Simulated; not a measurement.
# Ce2MnN3, r2SCAN: a self-consistent calculation at fixed positions

Program: an electronic-structure code (development build), plane waves with its own PAW datasets. The cell matches entry 1005058 of the Crystallography Open Database, at 1.008 times its volume per atom.

## Input

Lengths are in Å, energies in eV and positions fractional. Keys for the starting density, mixing and convergence are left out.

```yaml
crystal:
  lattice:
    - [-1.87982965, 1.72671383, 6.2461974]
    - [1.87982965, -1.72671383, 6.2461974]
    - [1.87982965, 1.72671383, -6.2461974]
  atoms:
    - { symbol: Ce, position: [0.35332, 0.35332, 0.0] }
    - { symbol: Ce, position: [0.64668, 0.64668, 0.0] }
    - { symbol: Mn, position: [0.0, 0.0, 0.0] }
    - { symbol: "N", position: [0.0, 0.5, 0.5] }
    - { symbol: "N", position: [0.1638, 0.1638, 0.0] }
    - { symbol: "N", position: [0.8362, 0.8362, 0.0] }
kpoints:
  mp_grid: { grid: [5, 5, 7], shift: [0.0, 0.5, 0.5] }
magnetization:
  spin_polarized: false
scf:
  occupations: { method: fermi_dirac, width: 0.0133 }
  lower_state_search: standard
hamiltonian:
  pseudopotentials: { kind: paw }
  xc: r2scan
basis:
  ecutwfc: 500
```

## Result

- Free energy: -18245.6961 eV per cell, -3040.9494 eV per atom (its zero depends on the PAW datasets)
- Energy extrapolated to zero smearing: -18245.6952 eV per cell
- Valence electrons: 54
- k-points at the start of the run: 88
- Spin: not polarised

Electrons near each atom are the smooth valence density's integral over a sphere (radii in Å: Ce 1.40, Mn 1.40, N 1.02). The spheres may overlap, only waves up to 11 Å⁻¹ are summed, and the values aren't ionic charges.

| Atom | Electrons |
|---|---|
| Ce 1 | 9.41 |
| Ce 2 | 9.41 |
| Mn 3 | 15.40 |
| N 4 | 5.02 |
| N 5 | 4.86 |
| N 6 | 4.86 |

Long-wave Fourier components of the smooth valence density, as its integral over the cell times exp(-iG·r), in electrons:

| h k l | d, Å | Re | Im |
|---|---|---|---|
| 1 1 -1 | 6.246 | 8.84 | 0.00 |
| 0 1 0 | 3.600 | 4.49 | 0.00 |
| 1 0 -1 | 3.600 | 4.49 | 0.00 |
| 0 1 -1 | 3.329 | 12.0 | 0.00 |
| 1 0 0 | 3.329 | 12.0 | 0.00 |
| 2 2 -2 | 3.123 | 1.96 | 0.00 |
| 1 2 -1 | 2.791 | 7.52 | 0.00 |
| 2 1 -2 | 2.791 | 7.52 | 0.00 |
| 1 2 -2 | 2.658 | 13.0 | 0.00 |
| 2 1 -1 | 2.658 | 13.0 | 0.00 |
| 1 -1 0 | 2.543 | 18.7 | 0.00 |
| 0 0 1 | 2.543 | 18.7 | 0.00 |
| 0 2 -1 | 2.356 | 1.98 | 0.00 |
| 1 1 0 | 2.356 | 1.98 | 0.00 |

This state isn't known to be the ground state.
